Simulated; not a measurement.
# Lu2Sr2Cu2S6, r2SCAN +U: a self-consistent calculation at fixed positions

Program: an electronic-structure code (development build), plane waves with its own PAW datasets. The cell is a slab in vacuum. It was generated, and needn't be a real material.

## Input

Lengths are in Å, energies in eV and positions fractional. Keys for the starting density, mixing and convergence are left out.

```yaml
crystal:
  lattice:
    - [8.580683, 0.0, 0.0]
    - [0.050196, -9.922716, 0.0]
    - [0.0, 0.0, 15.141615]
  atoms:
    - { symbol: Lu, position: [0.895972, 0.997265, 0.061575] }
    - { symbol: Lu, position: [0.91032, 0.495106, 0.055682] }
    - { symbol: Sr, position: [0.477858, 0.748157, 0.012806] }
    - { symbol: Sr, position: [0.33219, 0.242915, 0.104008] }
    - { symbol: Cu, position: [0.79024, 0.744296, 0.16982] }
    - { symbol: Cu, position: [0.719682, 0.249902, 0.136333] }
    - { symbol: S, position: [0.201762, 0.941198, 0.049427] }
    - { symbol: S, position: [0.599213, 0.440878, 0.081529] }
    - { symbol: S, position: [0.611148, 0.066431, 0.083622] }
    - { symbol: S, position: [0.200379, 0.562614, 0.047313] }
    - { symbol: S, position: [0.823856, 0.757975, 0.018704] }
    - { symbol: S, position: [0.984429, 0.245147, 0.103226] }
kpoints:
  mp_grid: { grid: [2, 2, 1], shift: [0.5, 0.5, 0.0] }
magnetization:
  spin_polarized: false
scf:
  occupations: { method: fermi_dirac }
  lower_state_search: "off"
hamiltonian:
  pseudopotentials: { kind: paw }
  xc: r2scan
  hubbard:
    projectors: all-electron-ortho-atomic
    sites: [{ species: Cu, l: d, u_eff: 3.63 }]
basis:
  ecutwfc: 500
```

## Result

- Free energy: -55305.8483 eV per cell, -4608.8207 eV per atom (its zero depends on the PAW datasets)
- Energy extrapolated to zero smearing: -55305.7577 eV per cell
- Valence electrons: 144
- k-points at the start of the run: 2
- Spin: not polarised

Electrons near each atom are the smooth valence density's integral over a sphere (radii in Å: Lu 1.40, Sr 1.40, Cu 1.40, S 1.32). The spheres may overlap, only waves up to 11 Å⁻¹ are summed, and the values aren't ionic charges.

| Atom | Electrons |
|---|---|
| Lu 1 | 22.82 |
| Lu 2 | 22.73 |
| Sr 3 | 7.91 |
| Sr 4 | 7.92 |
| Cu 5 | 18.15 |
| Cu 6 | 18.71 |
| S 7 | 5.22 |
| S 8 | 5.29 |
| S 9 | 5.41 |
| S 10 | 5.25 |
| S 11 | 5.41 |
| S 12 | 5.43 |

Eigenvalues of the Hubbard occupation matrices (for one spin):

- Cu 5 3d: 0.97 0.99 1.00 1.00 1.00
- Cu 6 3d: 0.97 0.98 0.99 0.99 0.99

Long-wave Fourier components of the smooth valence density, as its integral over the cell times exp(-iG·r), in electrons:

| h k l | d, Å | Re | Im |
|---|---|---|---|
| 0 0 1 | 15.142 | 116 | -68.4 |
| 0 1 0 | 9.923 | 0.09 | -0.52 |
| 1 0 0 | 8.581 | 29.3 | 54.9 |
| 0 1 1 | 8.299 | -6.02 | -1.07 |
| 0 1 -1 | 8.299 | 5.90 | 0.29 |
| 0 0 2 | 7.571 | 53.8 | -96.0 |
| 1 0 1 | 7.465 | 60.7 | 26.5 |
| 1 0 -1 | 7.465 | -8.76 | 50.3 |
| 1 1 0 | 6.507 | -3.80 | 6.42 |
| 1 -1 0 | 6.474 | 2.17 | -4.07 |
| 0 1 2 | 6.019 | -14.4 | 1.86 |
| 0 1 -2 | 6.019 | 13.1 | 4.52 |
| 1 1 1 | 5.978 | 6.92 | 6.16 |
| 1 1 -1 | 5.978 | -7.63 | -0.38 |

This state isn't known to be the ground state.
